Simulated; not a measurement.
# Bi3Sr, r2SCAN: a self-consistent calculation at fixed positions

Program: an electronic-structure code (development build), plane waves with its own PAW datasets. The cell is a crystal's, with a point defect. It was generated, and needn't be a real material.

## Input

Lengths are in Å, energies in eV and positions fractional. Keys for the starting density, mixing and convergence are left out.

```yaml
crystal:
  lattice:
    - [4.887279, 0.042338, -0.012652]
    - [0.042338, 4.986344, -0.05745]
    - [-0.012803, -0.058133, 5.077164]
  atoms:
    - { symbol: Bi, position: [0.039897, 0.03426, 0.965445] }
    - { symbol: Bi, position: [0.511562, 0.536327, 0.020859] }
    - { symbol: Bi, position: [0.948502, 0.456565, 0.489485] }
    - { symbol: Sr, position: [0.521454, 0.025279, 0.54755] }
kpoints:
  mp_grid: { grid: [4, 4, 4], shift: [0.0, 0.0, 0.0] }
magnetization:
  spin_polarized: false
scf:
  occupations: { method: tetrahedron }
  lower_state_search: "off"
hamiltonian:
  pseudopotentials: { kind: paw }
  xc: r2scan
basis:
  ecutwfc: 500
```

## Result

- Free energy: -40789.5234 eV per cell, -10197.3808 eV per atom (its zero depends on the PAW datasets)
- Valence electrons: 55
- k-points at the start of the run: 36
- Spin: not polarised

Electrons near each atom are the smooth valence density's integral over a sphere (radii in Å: Bi 1.40, Sr 1.40). The spheres may overlap, only waves up to 11 Å⁻¹ are summed, and the values aren't ionic charges.

| Atom | Electrons |
|---|---|
| Bi 1 | 12.87 |
| Bi 2 | 12.84 |
| Bi 3 | 12.89 |
| Sr 4 | 8.11 |

Long-wave Fourier components of the smooth valence density, as the integral over the cell of the density times exp(-iG·r), in electrons:

| h k l | d, Å | Re | Im |
|---|---|---|---|
| 0 0 1 | 5.076 | 4.45 | 2.37 |
| 0 1 0 | 4.985 | -4.09 | -4.12 |
| 1 0 0 | 4.887 | 3.59 | 2.60 |
| 0 1 -1 | 3.598 | 2.95 | -1.88 |
| 1 0 -1 | 3.529 | -4.59 | -6.16 |
| 1 1 0 | 3.520 | 4.29 | -10.5 |
| 0 1 1 | 3.517 | 4.49 | 8.76 |
| 1 0 1 | 3.512 | -3.49 | -4.27 |
| 1 -1 0 | 3.460 | 3.66 | 0.50 |
| 1 1 -1 | 2.919 | 24.5 | -2.21 |
| 1 -1 1 | 2.876 | 26.7 | 1.23 |
| 1 1 1 | 2.866 | 23.5 | -2.80 |
| 1 -1 -1 | 2.843 | 25.8 | 1.50 |
| 0 0 2 | 2.538 | 21.4 | -0.18 |

This state isn't known to be the ground state.
